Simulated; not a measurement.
# Pb2F2Cl2, r2SCAN: a self-consistent calculation at fixed positions

Program: an electronic-structure code (development build), plane waves with its own PAW datasets. The cell matches entry 9009176 of the Crystallography Open Database, at 1.032 times its volume per atom.

## Input

Lengths are in Å, energies in eV and positions fractional. Keys for the starting density, mixing and convergence are left out.

```yaml
crystal:
  lattice:
    - [4.14892325, 0.0, 0.0]
    - [0.0, 4.14892325, 0.0]
    - [0.0, 0.0, 7.30558088]
  atoms:
    - { symbol: Pb, position: [0.0, 0.5, 0.2] }
    - { symbol: Pb, position: [0.5, 0.0, 0.8] }
    - { symbol: F, position: [0.0, 0.0, 0.0] }
    - { symbol: F, position: [0.5, 0.5, 0.0] }
    - { symbol: Cl, position: [0.0, 0.5, 0.65] }
    - { symbol: Cl, position: [0.5, 0.0, 0.35] }
kpoints:
  mp_grid: { grid: [4, 4, 3], shift: [0.0, 0.0, 0.0] }
magnetization:
  spin_polarized: false
scf:
  occupations: { method: fermi_dirac }
  lower_state_search: "off"
hamiltonian:
  pseudopotentials: { kind: paw }
  xc: r2scan
basis:
  ecutwfc: 500
```

## Result

- Free energy: -27634.6486 eV per cell, -4605.7748 eV per atom (its zero depends on the PAW datasets)
- Energy extrapolated to zero smearing: -27634.6486 eV per cell
- Valence electrons: 56
- k-points at the start of the run: 12
- Spin: not polarised

Electrons near each atom are the smooth valence density's integral over a sphere (radii in Å: Pb 1.40, F 0.96, Cl 1.28). The spheres may overlap, only waves up to 11 Å⁻¹ are summed, and the values aren't ionic charges.

| Atom | Electrons |
|---|---|
| Pb 1 | 11.70 |
| Pb 2 | 11.70 |
| F 3 | 6.71 |
| F 4 | 6.71 |
| Cl 5 | 6.20 |
| Cl 6 | 6.20 |

Long-wave Fourier components of the smooth valence density, as its integral over the cell times exp(-iG·r), in electrons:

| h k l | d, Å | Re | Im |
|---|---|---|---|
| 0 0 1 | 7.306 | 13.6 | 0.00 |
| 0 0 2 | 3.653 | -5.02 | 0.00 |
| 0 1 1 | 3.608 | 0.00 | 9.43 |
| 0 1 -1 | 3.608 | 0.00 | -9.43 |
| 1 0 1 | 3.608 | 0.00 | -9.43 |
| 1 0 -1 | 3.608 | 0.00 | 9.43 |
| 1 1 0 | 2.934 | -10.5 | 0.00 |
| 1 -1 0 | 2.934 | -10.5 | 0.00 |
| 0 1 2 | 2.742 | 0.00 | 13.7 |
| 0 1 -2 | 2.742 | 0.00 | -13.7 |
| 1 0 2 | 2.742 | 0.00 | -13.7 |
| 1 0 -2 | 2.742 | 0.00 | 13.7 |
| 1 1 1 | 2.722 | 9.84 | 0.00 |
| 1 1 -1 | 2.722 | 9.84 | 0.00 |

This state isn't known to be the ground state.
